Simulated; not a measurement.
# I4F4O4, revPBE: a self-consistent calculation at fixed positions

Program: an electronic-structure code (development build), plane waves with its own PAW datasets. The cell is a known structure type with other elements put in, at an estimated volume. It was generated, and needn't be a real material.

## Input

Lengths are in Å, energies in eV and positions fractional. Keys for the starting density, mixing and convergence are left out.

```yaml
crystal:
  lattice:
    - [6.033739, 0.0, 0.0]
    - [0.0, 6.010384, 0.0]
    - [-1.032555, 0.0, 6.040711]
  atoms:
    - { symbol: I, position: [0.30785, 0.02654, 0.21255] }
    - { symbol: I, position: [0.69215, 0.52654, 0.28745] }
    - { symbol: I, position: [0.69215, 0.97346, 0.78745] }
    - { symbol: I, position: [0.30785, 0.47346, 0.71255] }
    - { symbol: F, position: [0.45597, 0.7531, 0.48786] }
    - { symbol: F, position: [0.54403, 0.2531, 0.01214] }
    - { symbol: F, position: [0.54403, 0.2469, 0.51214] }
    - { symbol: F, position: [0.45597, 0.7469, 0.98786] }
    - { symbol: O, position: [0.05622, 0.32448, 0.34253] }
    - { symbol: O, position: [0.94378, 0.82448, 0.15747] }
    - { symbol: O, position: [0.94378, 0.67552, 0.65747] }
    - { symbol: O, position: [0.05622, 0.17552, 0.84253] }
kpoints:
  mp_grid: { grid: [3, 3, 3], shift: [0.5, 0.0, 0.0] }
magnetization:
  spin_polarized: false
scf:
  occupations: { method: methfessel_paxton, width: 0.0783 }
  lower_state_search: "off"
hamiltonian:
  pseudopotentials: { kind: paw }
  xc: revpbe
basis:
  ecutwfc: 420
```

## Result

- Free energy: -35567.5214 eV per cell, -2963.9601 eV per atom (its zero depends on the PAW datasets)
- Energy extrapolated to zero smearing: -35567.5212 eV per cell
- Valence electrons: 120
- k-points at the start of the run: 10
- Spin: not polarised

Electrons near each atom are the smooth valence density's integral over a sphere (radii in Å: I 1.40, F 0.96, O 0.95). The spheres may overlap, only waves up to 11 Å⁻¹ are summed, and the values aren't ionic charges.

| Atom | Electrons |
|---|---|
| I 1 | 14.68 |
| I 2 | 14.68 |
| I 3 | 14.68 |
| I 4 | 14.68 |
| F 5 | 6.65 |
| F 6 | 6.65 |
| F 7 | 6.65 |
| F 8 | 6.65 |
| O 9 | 5.28 |
| O 10 | 5.28 |
| O 11 | 5.28 |
| O 12 | 5.28 |

Long-wave Fourier components of the smooth valence density, as its integral over the cell times exp(-iG·r), in electrons:

| h k l | d, Å | Re | Im |
|---|---|---|---|
| 1 0 0 | 5.947 | -24.4 | 0.00 |
| 0 1 1 | 4.261 | 16.1 | 0.00 |
| 0 1 -1 | 4.261 | 16.1 | 0.00 |
| 1 1 0 | 4.228 | -7.40 | 0.00 |
| 1 -1 0 | 4.228 | 7.40 | 0.00 |
| 1 1 -1 | 3.677 | 39.7 | 0.00 |
| 1 -1 -1 | 3.677 | 39.7 | 0.00 |
| 1 1 1 | 3.284 | -34.7 | 0.00 |
| 1 -1 1 | 3.284 | -34.7 | 0.00 |
| 0 0 2 | 3.020 | -21.1 | 0.00 |
| 0 2 0 | 3.005 | 5.63 | 0.00 |
| 2 0 0 | 2.974 | 2.20 | 0.00 |
| 1 0 -2 | 2.897 | -4.21 | 0.00 |
| 0 1 2 | 2.699 | 7.41 | 0.00 |

This state isn't known to be the ground state.
